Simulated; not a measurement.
# F2Cr3S2O2, PBE +U: a self-consistent calculation at fixed positions

Program: an electronic-structure code (development build), plane waves with its own PAW datasets. The cell is a known structure type with other elements put in, at an estimated volume. It was generated, and needn't be a real material.

## Input

Lengths are in Å, energies in eV and positions fractional. Keys for the starting density, mixing and convergence are left out.

```yaml
crystal:
  lattice:
    - [0.0, 3.52789588, 0.0]
    - [3.52789588, 0.0, 0.0]
    - [1.76394844, 1.76394844, -8.19763424]
  atoms:
    - { symbol: F, position: [0.5921, 0.5921, 0.8158], spin: 0.0 }
    - { symbol: F, position: [0.4079, 0.4079, 0.1842], spin: 0.0 }
    - { symbol: Cr, position: [0.0, 0.0, 0.0], spin: 3.0 }
    - { symbol: S, position: [0.171, 0.171, 0.658], spin: 0.0 }
    - { symbol: S, position: [0.829, 0.829, 0.342], spin: 0.0 }
    - { symbol: Cr, position: [0.25, 0.75, 0.5], spin: 3.0 }
    - { symbol: Cr, position: [0.75, 0.25, 0.5], spin: 3.0 }
    - { symbol: O, position: [0.0, 0.5, 0.0], spin: 0.0 }
    - { symbol: O, position: [0.5, 0.0, 0.0], spin: 0.0 }
kpoints:
  mp_grid: { grid: [5, 5, 3], shift: [0.0, 0.0, 0.5] }
magnetization:
  spin_polarized: true
scf:
  occupations: { method: fermi_dirac }
hamiltonian:
  pseudopotentials: { kind: paw }
  xc: pbe
  hubbard:
    projectors: all-electron-ortho-atomic
    sites:
      - { species: Cr, l: d, u_eff: 5.11 }
      - { species: S, l: p, u_eff: 0.0 }
    v: [{ species: [Cr, S], l: [d, p], v: 1.0, r_cut: 2.626 }]
basis:
  ecutwfc: 420
```

## Result

- Free energy: -14672.0978 eV per cell, -1630.2331 eV per atom (its zero depends on the PAW datasets)
- Energy extrapolated to zero smearing: -14672.0370 eV per cell
- Valence electrons: 80
- k-points at the start of the run: 38 (the crystal's symmetry wasn't imposed)
- Spin: collinear
- Total spin moment of the cell: about 6.0 μB

Electrons near each atom are the smooth valence density's integral over a sphere (radii in Å: F 0.96, Cr 1.40, S 1.32, O 0.95). The spheres may overlap, only waves up to 11 Å⁻¹ are summed, and the values aren't ionic charges. The spin moments are the program's own, from other spheres that don't overlap.

| Atom | Electrons | Spin moment, μB |
|---|---|---|
| F 1 | 6.60 | -0.27 |
| F 2 | 6.60 | -0.27 |
| Cr 3 | 15.25 | 2.18 |
| S 4 | 5.79 | -0.26 |
| S 5 | 5.79 | -0.26 |
| Cr 6 | 14.35 | 2.90 |
| Cr 7 | 14.38 | 1.86 |
| O 8 | 5.65 | -0.74 |
| O 9 | 5.65 | -0.74 |

Long-wave Fourier components of the smooth valence density, as its integral over the cell times exp(-iG·r), in electrons:

| h k l | d, Å | Re | Im |
|---|---|---|---|
| 0 0 1 | 8.198 | -1.98 | 0.00 |
| 0 0 2 | 4.099 | 31.8 | 0.00 |
| 0 1 1 | 3.449 | 3.18 | -0.01 |
| 1 0 1 | 3.449 | 3.18 | 0.01 |
| 0 1 0 | 3.449 | 3.18 | 0.01 |
| 1 0 0 | 3.449 | 3.18 | -0.01 |
| 0 1 2 | 2.964 | 5.89 | -0.01 |
| 1 0 2 | 2.964 | 5.89 | 0.01 |
| 0 1 -1 | 2.964 | 5.89 | 0.01 |
| 1 0 -1 | 2.964 | 5.89 | -0.01 |
| 0 0 3 | 2.732 | -6.48 | 0.00 |
| 1 -1 0 | 2.495 | -2.63 | 0.00 |
| 1 1 1 | 2.495 | -2.63 | 0.00 |
| 0 1 3 | 2.402 | 19.3 | 0.04 |

This state isn't known to be the ground state.
